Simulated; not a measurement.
# Si2Y2, HSE06: a self-consistent calculation at fixed positions

Program: an electronic-structure code (development build), plane waves with its own PAW datasets. The cell is a known structure type with other elements put in, then strained and with its atoms displaced. It was generated, and needn't be a real material.

## Input

Lengths are in Å, energies in eV and positions fractional. Keys for the starting density, mixing and convergence are left out.

```yaml
crystal:
  lattice:
    - [-4.020644, -0.036273, -0.002355]
    - [-0.042582, -4.553438, -0.051418]
    - [0.024542, 2.337183, 5.492998]
  atoms:
    - { symbol: Si, position: [0.759746, 0.044409, 0.153573] }
    - { symbol: Si, position: [0.258708, 0.994937, 0.843671] }
    - { symbol: "Y", position: [0.777477, 0.358465, 0.727503] }
    - { symbol: "Y", position: [0.20273, 0.652375, 0.258075] }
kpoints:
  mp_grid: { grid: [3, 3, 2], shift: [0, 0, 0] }
magnetization:
  spin_polarized: false
scf:
  occupations: { method: fermi_dirac, width: 0.0125 }
hamiltonian:
  pseudopotentials: { kind: paw }
  xc: hse06
basis:
  ecutwfc: 420
```

## Result

The hybrid ran on the mesh above. Its free energy and density were then corrected to a 5×4×4 mesh, by adding the change that a PBE run showed between the two meshes.

- Free energy: -8977.2784 eV per cell, -2244.3196 eV per atom (its zero depends on the PAW datasets)
- Valence electrons: 30
- k-points at the start of the run: 10
- Spin: not polarised

Electrons near each atom are the smooth valence density's integral over a sphere (radii in Å: Si 1.40, Y 1.40). The spheres may overlap, only waves up to 11 Å⁻¹ are summed, and the values aren't ionic charges.

| Atom | Electrons |
|---|---|
| Si 1 | 3.22 |
| Si 2 | 3.22 |
| Y 3 | 8.80 |
| Y 4 | 8.80 |

Long-wave Fourier components of the smooth valence density, as its integral over the cell times exp(-iG·r), in electrons:

| h k l | d, Å | Re | Im |
|---|---|---|---|
| 0 0 1 | 5.466 | 1.49 | -0.05 |
| 0 1 -1 | 4.236 | -7.70 | 0.45 |
| 0 1 0 | 4.169 | -4.45 | -0.22 |
| 1 0 0 | 4.020 | 3.28 | 0.20 |
| 1 0 -1 | 3.240 | 8.47 | 0.34 |
| 1 0 1 | 3.237 | -8.83 | -1.32 |
| 1 1 -1 | 2.942 | -9.86 | 0.44 |
| 1 1 0 | 2.918 | 6.63 | 0.12 |
| 1 -1 1 | 2.891 | 6.15 | 0.78 |
| 0 1 -2 | 2.876 | 6.69 | -0.84 |
| 1 -1 0 | 2.870 | -9.11 | -0.88 |
| 0 1 1 | 2.814 | 8.75 | 0.02 |
| 0 0 2 | 2.733 | -9.67 | -0.83 |
| 1 1 -2 | 2.353 | -4.26 | 0.35 |

This state isn't known to be the ground state.
